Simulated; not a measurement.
# Co5Tm, a composed functional: a self-consistent calculation at fixed positions

Program: an electronic-structure code (development build), plane waves with its own PAW datasets. The cell is a known structure type with other elements put in, at an estimated volume. It was generated, and needn't be a real material.

## Input

Lengths are in Å, energies in eV and positions fractional. Keys for the starting density, mixing and convergence are left out.

```yaml
crystal:
  lattice:
    - [4.913298, 0.0, 0.0]
    - [-2.456649, 4.255041, 0.0]
    - [0.0, 0.0, 4.032508]
  atoms:
    - { symbol: Co, position: [0.5, 0.0, 0.5] }
    - { symbol: Co, position: [0.5, 0.5, 0.5] }
    - { symbol: Co, position: [0.0, 0.5, 0.5] }
    - { symbol: Tm, position: [0.0, 0.0, 0.0] }
    - { symbol: Co, position: [0.3333, 0.6667, 0.0] }
    - { symbol: Co, position: [0.6666, 0.3333, 0.0] }
kpoints:
  mp_grid: { grid: [3, 3, 3], shift: [0, 0, 0] }
magnetization:
  spin_polarized: false
scf:
  occupations: { method: fermi_dirac }
hamiltonian:
  pseudopotentials: { kind: paw }
  xc:
    exchange: pbe
    correlation: pbe
    exx: { coeff: 0.109, omega: 0.153 }
basis:
  ecutwfc: 420
```

## Result

The hybrid ran on the mesh above. Its free energy and density were then corrected to a 4×4×5 mesh, by adding the change that a PBE run showed between the two meshes.

- Free energy: -38532.7167 eV per cell, -6422.1194 eV per atom (its zero depends on the PAW datasets)
- Valence electrons: 108
- k-points at the start of the run: 8
- Spin: not polarised

Electrons near each atom are the smooth valence density's integral over a sphere (radii in Å: Co 1.39, Tm 1.40). The spheres may overlap, only waves up to 11 Å⁻¹ are summed, and the values aren't ionic charges.

| Atom | Electrons |
|---|---|
| Co 1 | 16.89 |
| Co 2 | 16.88 |
| Co 3 | 16.88 |
| Tm 4 | 20.87 |
| Co 5 | 16.84 |
| Co 6 | 16.84 |

Long-wave Fourier components of the smooth valence density, as its integral over the cell times exp(-iG·r), in electrons:

| h k l | d, Å | Re | Im |
|---|---|---|---|
| 0 1 0 | 4.255 | -10.5 | 0.00 |
| 1 0 0 | 4.255 | -10.5 | 0.00 |
| 1 -1 0 | 4.255 | -10.5 | 0.00 |
| 0 0 1 | 4.032 | 3.95 | 0.00 |
| 0 1 1 | 2.927 | 15.5 | 0.00 |
| 0 1 -1 | 2.927 | 15.5 | 0.00 |
| 1 0 1 | 2.927 | 15.5 | 0.00 |
| 1 0 -1 | 2.927 | 15.5 | 0.00 |
| 1 -1 1 | 2.927 | 15.5 | 0.00 |
| 1 -1 -1 | 2.927 | 15.5 | 0.00 |
| 1 1 0 | 2.457 | 24.9 | 0.01 |
| 1 -2 0 | 2.457 | 24.9 | 0.01 |
| 2 -1 0 | 2.457 | 24.9 | 0.01 |
| 0 2 0 | 2.127 | 32.3 | 0.00 |

This state isn't known to be the ground state.
